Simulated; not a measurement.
# Cs2Ni2Ag6, PBE: a self-consistent calculation at fixed positions

Program: an electronic-structure code (development build), plane waves with its own PAW datasets. The cell is a known structure type with other elements put in, then strained and with its atoms displaced. It was generated, and needn't be a real material.

## Input

Lengths are in Å, energies in eV and positions fractional. Keys for the starting density, mixing and convergence are left out.

```yaml
crystal:
  lattice:
    - [6.842439, -0.093428, -0.049655]
    - [-3.502131, 6.129055, 0.078275]
    - [-0.041444, 0.05151, 5.622084]
  atoms:
    - { symbol: Cs, position: [0.326223, 0.665141, 0.754888] }
    - { symbol: Cs, position: [0.655088, 0.322731, 0.264239] }
    - { symbol: Ni, position: [0.005357, 0.003427, 0.983028] }
    - { symbol: Ni, position: [0.998747, 0.003298, 0.496085] }
    - { symbol: Ag, position: [0.157325, 0.3212, 0.245015] }
    - { symbol: Ag, position: [0.831526, 0.148621, 0.746518] }
    - { symbol: Ag, position: [0.684348, 0.845202, 0.251465] }
    - { symbol: Ag, position: [0.844907, 0.682766, 0.73878] }
    - { symbol: Ag, position: [0.160021, 0.84119, 0.238269] }
    - { symbol: Ag, position: [0.314442, 0.166197, 0.747398] }
kpoints:
  mp_grid: { grid: [3, 3, 3], shift: [0.0, 0.0, 0.0] }
magnetization:
  spin_polarized: false
scf:
  occupations: { method: fermi_dirac }
  lower_state_search: "off"
hamiltonian:
  pseudopotentials: { kind: paw }
  xc: pbe
basis:
  ecutwfc: 420
```

## Result

- Free energy: -68558.0487 eV per cell, -6855.8049 eV per atom (its zero depends on the PAW datasets)
- Energy extrapolated to zero smearing: -68557.9431 eV per cell
- Valence electrons: 168
- k-points at the start of the run: 14
- Spin: not polarised

Electrons near each atom are the smooth valence density's integral over a sphere (radii in Å: Cs 1.40, Ni 1.38, Ag 1.40). The spheres may overlap, only waves up to 11 Å⁻¹ are summed, and the values aren't ionic charges.

| Atom | Electrons |
|---|---|
| Cs 1 | 6.73 |
| Cs 2 | 6.72 |
| Ni 3 | 18.13 |
| Ni 4 | 18.13 |
| Ag 5 | 18.10 |
| Ag 6 | 18.14 |
| Ag 7 | 18.11 |
| Ag 8 | 18.11 |
| Ag 9 | 18.09 |
| Ag 10 | 18.18 |

Long-wave Fourier components of the smooth valence density, as its integral over the cell times exp(-iG·r), in electrons:

| h k l | d, Å | Re | Im |
|---|---|---|---|
| 0 1 0 | 6.080 | 50.3 | -0.79 |
| 1 -1 0 | 6.031 | 49.4 | 1.07 |
| 1 0 0 | 5.895 | 49.3 | -0.55 |
| 0 0 1 | 5.621 | -0.67 | 1.38 |
| 0 1 1 | 4.164 | 15.0 | 1.59 |
| 1 -1 -1 | 4.156 | -15.8 | -2.39 |
| 0 1 -1 | 4.091 | -14.1 | -0.79 |
| 1 0 -1 | 4.075 | 15.2 | -4.83 |
| 1 -1 1 | 4.069 | 14.2 | 2.26 |
| 1 0 1 | 4.060 | -14.6 | -2.18 |
| 1 -2 0 | 3.529 | 9.56 | 3.36 |
| 1 1 0 | 3.447 | 9.41 | 2.77 |
| 2 -1 0 | 3.420 | 9.49 | -1.33 |
| 0 2 0 | 3.040 | -12.4 | -0.79 |

This state isn't known to be the ground state.
